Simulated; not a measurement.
# N8Be4Si4, a composed functional: a self-consistent calculation at fixed positions

Program: an electronic-structure code (development build), plane waves with its own PAW datasets. The cell is strained, with displaced atoms. It was generated, and needn't be a real material.

## Input

Lengths are in Å, energies in eV and positions fractional. Keys for the starting density, mixing and convergence are left out.

```yaml
crystal:
  lattice:
    - [5.032133, 0.030844, -0.081972]
    - [0.035616, 5.92036, -0.034954]
    - [-0.076982, -0.028428, 4.650084]
  atoms:
    - { symbol: "N", position: [0.079423, 0.105009, 0.347233] }
    - { symbol: "N", position: [0.897485, 0.884863, 0.894] }
    - { symbol: "N", position: [0.414798, 0.644147, 0.870468] }
    - { symbol: "N", position: [0.585363, 0.364918, 0.389155] }
    - { symbol: Be, position: [0.060232, 0.642483, 0.996026] }
    - { symbol: Be, position: [0.928179, 0.368976, 0.48824] }
    - { symbol: Be, position: [0.429403, 0.130623, 0.53118] }
    - { symbol: Be, position: [0.572294, 0.85532, 0.957835] }
    - { symbol: "N", position: [0.079906, 0.630372, 0.390695] }
    - { symbol: "N", position: [0.933389, 0.358375, 0.863041] }
    - { symbol: "N", position: [0.419748, 0.12836, 0.892067] }
    - { symbol: "N", position: [0.562048, 0.84849, 0.353349] }
    - { symbol: Si, position: [0.091267, 0.145767, 0.977626] }
    - { symbol: Si, position: [0.943356, 0.848698, 0.460045] }
    - { symbol: Si, position: [0.406185, 0.635891, 0.489213] }
    - { symbol: Si, position: [0.575657, 0.394663, 0.95569] }
kpoints:
  mp_grid: { grid: [4, 3, 4], shift: [0.5, 0.5, 0.0] }
magnetization:
  spin_polarized: false
scf:
  occupations: { method: fermi_dirac, width: 0.0458 }
  lower_state_search: "off"
hamiltonian:
  pseudopotentials: { kind: paw }
  xc: { exchange: { b88: 0.57, pbe: 0.43 }, correlation: lyp }
basis:
  ecutwfc: 420
```

## Result

- Free energy: -6018.3341 eV per cell, -376.1459 eV per atom (its zero depends on the PAW datasets)
- Energy extrapolated to zero smearing: -6018.3341 eV per cell
- Valence electrons: 64
- k-points at the start of the run: 24
- Spin: not polarised

Electrons near each atom are the smooth valence density's integral over a sphere (radii in Å: N 1.02, Be 1.31, Si 1.40). The spheres may overlap, only waves up to 11 Å⁻¹ are summed, and the values aren't ionic charges.

| Atom | Electrons |
|---|---|
| N 1 | 5.24 |
| N 2 | 5.14 |
| N 3 | 5.38 |
| N 4 | 5.08 |
| Be 5 | 2.91 |
| Be 6 | 3.11 |
| Be 7 | 3.01 |
| Be 8 | 3.91 |
| N 9 | 5.55 |
| N 10 | 5.35 |
| N 11 | 5.32 |
| N 12 | 5.21 |
| Si 13 | 6.04 |
| Si 14 | 5.57 |
| Si 15 | 5.84 |
| Si 16 | 4.81 |

Long-wave Fourier components of the smooth valence density, as the integral over the cell of the density times exp(-iG·r), in electrons:

| h k l | d, Å | Re | Im |
|---|---|---|---|
| 0 1 0 | 5.920 | 0.47 | 1.20 |
| 1 0 0 | 5.030 | -0.10 | -0.79 |
| 0 0 1 | 4.648 | 0.69 | -0.13 |
| 1 1 0 | 3.856 | 2.36 | -1.21 |
| 1 -1 0 | 3.811 | 1.70 | 0.74 |
| 0 1 -1 | 3.677 | 0.61 | -1.34 |
| 0 1 1 | 3.635 | 3.52 | -3.82 |
| 1 0 -1 | 3.471 | 0.17 | 0.93 |
| 1 0 1 | 3.359 | -0.40 | -0.26 |
| 1 1 -1 | 3.016 | -1.17 | -0.40 |
| 1 -1 -1 | 2.972 | 2.51 | 2.28 |
| 0 2 0 | 2.960 | -3.18 | -0.29 |
| 1 -1 1 | 2.922 | 0.24 | 0.44 |
| 1 1 1 | 2.921 | -1.81 | -1.29 |

This state isn't known to be the ground state.
